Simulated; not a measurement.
# SnPd2Sc, r2SCAN with spin-orbit coupling: a self-consistent calculation at fixed positions

Program: an electronic-structure code (development build), plane waves with its own PAW datasets. The cell is strained, with displaced atoms. It was generated, and needn't be a real material.

## Input

Lengths are in Å, energies in eV and positions fractional. Keys for the starting density, mixing and convergence are left out.

```yaml
crystal:
  lattice:
    - [0.0008, 3.336032, 3.34357]
    - [3.339667, 0.004067, 3.340304]
    - [3.348266, 3.341365, -0.004532]
  atoms:
    - { symbol: Sn, position: [0.521497, 0.476821, 0.508918] }
    - { symbol: Pd, position: [0.220729, 0.272469, 0.258498] }
    - { symbol: Pd, position: [0.739082, 0.746485, 0.764106] }
    - { symbol: Sc, position: [0.988638, 0.998829, 0.993446] }
kpoints:
  mp_grid: { grid: [5, 5, 5], shift: [0.0, 0.0, 0.5] }
magnetization:
  noncollinear: true
  spin_orbit: true
scf:
  occupations: { method: fermi_dirac }
hamiltonian:
  pseudopotentials: { kind: paw_fr }
  xc: r2scan
basis:
  ecutwfc: 500
```

## Result

- Free energy: -22128.6768 eV per cell, -5532.1692 eV per atom (its zero depends on the PAW datasets)
- Energy extrapolated to zero smearing: -22128.6482 eV per cell
- Valence electrons: 61
- k-points at the start of the run: 63
- Spin: spinor wavefunctions, with every site's spin moment under 0.01 μB

Electrons near each atom are the smooth valence density's integral over a sphere (radii in Å: Sn 1.40, Pd 1.40, Sc 1.40). The spheres may overlap, only waves up to 11 Å⁻¹ are summed, and the values aren't ionic charges.

| Atom | Electrons |
|---|---|
| Sn 1 | 12.29 |
| Pd 2 | 17.33 |
| Pd 3 | 17.32 |
| Sc 4 | 9.45 |

Long-wave Fourier components of the smooth valence density, as the integral over the cell of the density times exp(-iG·r), in electrons:

| h k l | d, Å | Re | Im |
|---|---|---|---|
| 0 0 1 | 3.865 | -1.79 | 0.84 |
| 1 1 1 | 3.858 | -2.16 | 1.35 |
| 1 0 0 | 3.857 | -0.63 | 2.05 |
| 0 1 0 | 3.852 | -4.42 | -1.23 |
| 1 1 0 | 3.344 | -9.55 | -1.06 |
| 0 1 1 | 3.344 | -9.36 | 4.45 |
| 1 0 1 | 3.337 | -9.68 | -2.32 |
| 1 0 -1 | 2.367 | 29.5 | 3.29 |
| 1 1 2 | 2.365 | 29.7 | -1.25 |
| 0 1 -1 | 2.362 | 29.6 | 1.32 |
| 1 2 1 | 2.362 | 29.6 | 0.08 |
| 2 1 1 | 2.362 | 29.5 | 2.05 |
| 1 -1 0 | 2.358 | 29.0 | 1.95 |
| 0 1 2 | 2.019 | -0.47 | 0.06 |

This state isn't known to be the ground state.
